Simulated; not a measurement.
# Zn2P2CaYKS2, LDA: a self-consistent calculation at fixed positions

Program: an electronic-structure code (development build), plane waves with its own PAW datasets. The cell is a stack of two films. It was generated, and needn't be a real material.

## Input

Lengths are in Å, energies in eV and positions fractional. Keys for the starting density, mixing and convergence are left out.

```yaml
crystal:
  lattice:
    - [7.798019, 0.014327, -0.025825]
    - [0.007458, 4.087606, -0.014519]
    - [-0.024427, -0.026383, 7.412831]
  atoms:
    - { symbol: Zn, position: [0.117425, 0.316397, 0.07786] }
    - { symbol: Zn, position: [0.855128, 0.800459, 0.21681] }
    - { symbol: P, position: [0.754715, 0.293725, 0.060232] }
    - { symbol: P, position: [0.240785, 0.815444, 0.205584] }
    - { symbol: Ca, position: [0.498603, 0.297564, 0.374061] }
    - { symbol: "Y", position: [0.332086, 0.945232, 0.71559] }
    - { symbol: K, position: [0.834754, 0.948122, 0.709407] }
    - { symbol: S, position: [0.106441, 0.505824, 0.678291] }
    - { symbol: S, position: [0.559503, 0.448689, 0.733711] }
kpoints:
  mp_grid: { grid: [3, 5, 3], shift: [0.5, 0.5, 0.5] }
magnetization:
  spin_polarized: false
scf:
  occupations: { method: fermi_dirac }
  lower_state_search: "off"
hamiltonian:
  pseudopotentials: { kind: paw }
  xc: lda
basis:
  ecutwfc: 420
```

## Result

- Free energy: -16703.3490 eV per cell, -1855.9277 eV per atom (its zero depends on the PAW datasets)
- Energy extrapolated to zero smearing: -16703.3387 eV per cell
- Valence electrons: 76
- k-points at the start of the run: 23
- Spin: not polarised

Electrons near each atom are the smooth valence density's integral over a sphere (radii in Å: Zn 1.40, P 1.39, Ca 1.40, Y 1.40, K 1.40, S 1.32). The spheres may overlap, only waves up to 11 Å⁻¹ are summed, and the values aren't ionic charges.

| Atom | Electrons |
|---|---|
| Zn 1 | 11.11 |
| Zn 2 | 11.09 |
| P 3 | 4.25 |
| P 4 | 4.26 |
| Ca 5 | 8.41 |
| Y 6 | 8.85 |
| K 7 | 7.94 |
| S 8 | 5.30 |
| S 9 | 5.34 |

Long-wave Fourier components of the smooth valence density, as its integral over the cell times exp(-iG·r), in electrons:

| h k l | d, Å | Re | Im |
|---|---|---|---|
| 1 0 0 | 7.798 | 5.41 | -1.52 |
| 0 0 1 | 7.413 | 4.37 | -1.20 |
| 1 0 -1 | 5.390 | 8.13 | 5.18 |
| 1 0 1 | 5.355 | 17.1 | -6.94 |
| 0 1 0 | 4.088 | 2.13 | -3.13 |
| 2 0 0 | 3.899 | -3.00 | 4.60 |
| 0 0 2 | 3.706 | -20.7 | -17.6 |
| 1 1 0 | 3.626 | -5.88 | 10.1 |
| 1 -1 0 | 3.615 | 8.37 | -2.54 |
| 0 1 -1 | 3.590 | -1.05 | -7.88 |
| 0 1 1 | 3.569 | -3.81 | 0.49 |
| 2 0 -1 | 3.460 | -5.57 | -4.71 |
| 2 0 1 | 3.441 | -6.64 | -8.91 |
| 1 0 -2 | 3.356 | 3.01 | 9.41 |

This state isn't known to be the ground state.
